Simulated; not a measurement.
# SnTl2Cl6Br, r2SCAN: a self-consistent calculation at fixed positions

Program: an electronic-structure code (development build), plane waves with its own PAW datasets. The cell is a crystal's, with a point defect. It was generated, and needn't be a real material.

## Input

Lengths are in Å, energies in eV and positions fractional. Keys for the starting density, mixing and convergence are left out.

```yaml
crystal:
  lattice:
    - [-0.042711, 5.237452, 5.296746]
    - [4.969499, 0.090782, 5.163252]
    - [5.150486, 5.284945, -0.090205]
  atoms:
    - { symbol: Sn, position: [0.994984, 0.001844, 0.998492] }
    - { symbol: Tl, position: [0.247077, 0.246529, 0.249873] }
    - { symbol: Tl, position: [0.746862, 0.754936, 0.751852] }
    - { symbol: Cl, position: [0.771889, 0.234859, 0.23943] }
    - { symbol: Cl, position: [0.237912, 0.760858, 0.231927] }
    - { symbol: Cl, position: [0.251188, 0.749346, 0.758387] }
    - { symbol: Cl, position: [0.760527, 0.227978, 0.757353] }
    - { symbol: Cl, position: [0.243107, 0.235329, 0.762184] }
    - { symbol: Cl, position: [0.760197, 0.762274, 0.239135] }
    - { symbol: Br, position: [0.42547, 0.476821, 0.465877] }
kpoints:
  mp_grid: { grid: [3, 3, 3], shift: [0.0, 0.5, 0.0] }
magnetization:
  spin_polarized: false
scf:
  occupations: { method: fermi_dirac }
  lower_state_search: "off"
hamiltonian:
  pseudopotentials: { kind: paw }
  xc: r2scan
total_charge: 1
basis:
  ecutwfc: 500
```

## Result

- Free energy: -38261.2151 eV per cell, -3826.1215 eV per atom (its zero depends on the PAW datasets)
- Energy extrapolated to zero smearing: -38261.1766 eV per cell
- Valence electrons: 88
- k-points at the start of the run: 14
- Spin: not polarised

Electrons near each atom are the smooth valence density's integral over a sphere (radii in Å: Sn 1.40, Tl 1.40, Cl 1.28, Br 1.40). The spheres may overlap, only waves up to 11 Å⁻¹ are summed, and the values aren't ionic charges.

| Atom | Electrons |
|---|---|
| Sn 1 | 12.17 |
| Tl 2 | 11.04 |
| Tl 3 | 11.04 |
| Cl 4 | 6.22 |
| Cl 5 | 6.26 |
| Cl 6 | 6.17 |
| Cl 7 | 6.17 |
| Cl 8 | 6.22 |
| Cl 9 | 6.17 |
| Br 10 | 6.07 |

Long-wave Fourier components of the smooth valence density, as its integral over the cell times exp(-iG·r), in electrons:

| h k l | d, Å | Re | Im |
|---|---|---|---|
| 0 0 1 | 6.116 | 9.04 | -0.95 |
| 1 0 0 | 6.038 | 9.07 | -2.01 |
| 1 1 1 | 5.973 | 9.14 | -3.32 |
| 0 1 0 | 5.834 | 9.55 | -0.79 |
| 1 1 0 | 5.271 | 6.25 | 3.07 |
| 1 0 1 | 5.214 | 6.10 | 2.04 |
| 0 1 1 | 5.076 | 6.57 | 2.07 |
| 1 0 -1 | 3.738 | 20.8 | 2.08 |
| 2 1 1 | 3.724 | 18.1 | 3.30 |
| 0 1 -1 | 3.690 | 21.0 | -0.18 |
| 1 1 2 | 3.688 | 18.9 | 2.65 |
| 1 -1 0 | 3.589 | 20.3 | 3.09 |
| 1 2 1 | 3.580 | 18.6 | 3.78 |
| 1 1 -1 | 3.204 | 5.69 | -1.22 |

This state isn't known to be the ground state.
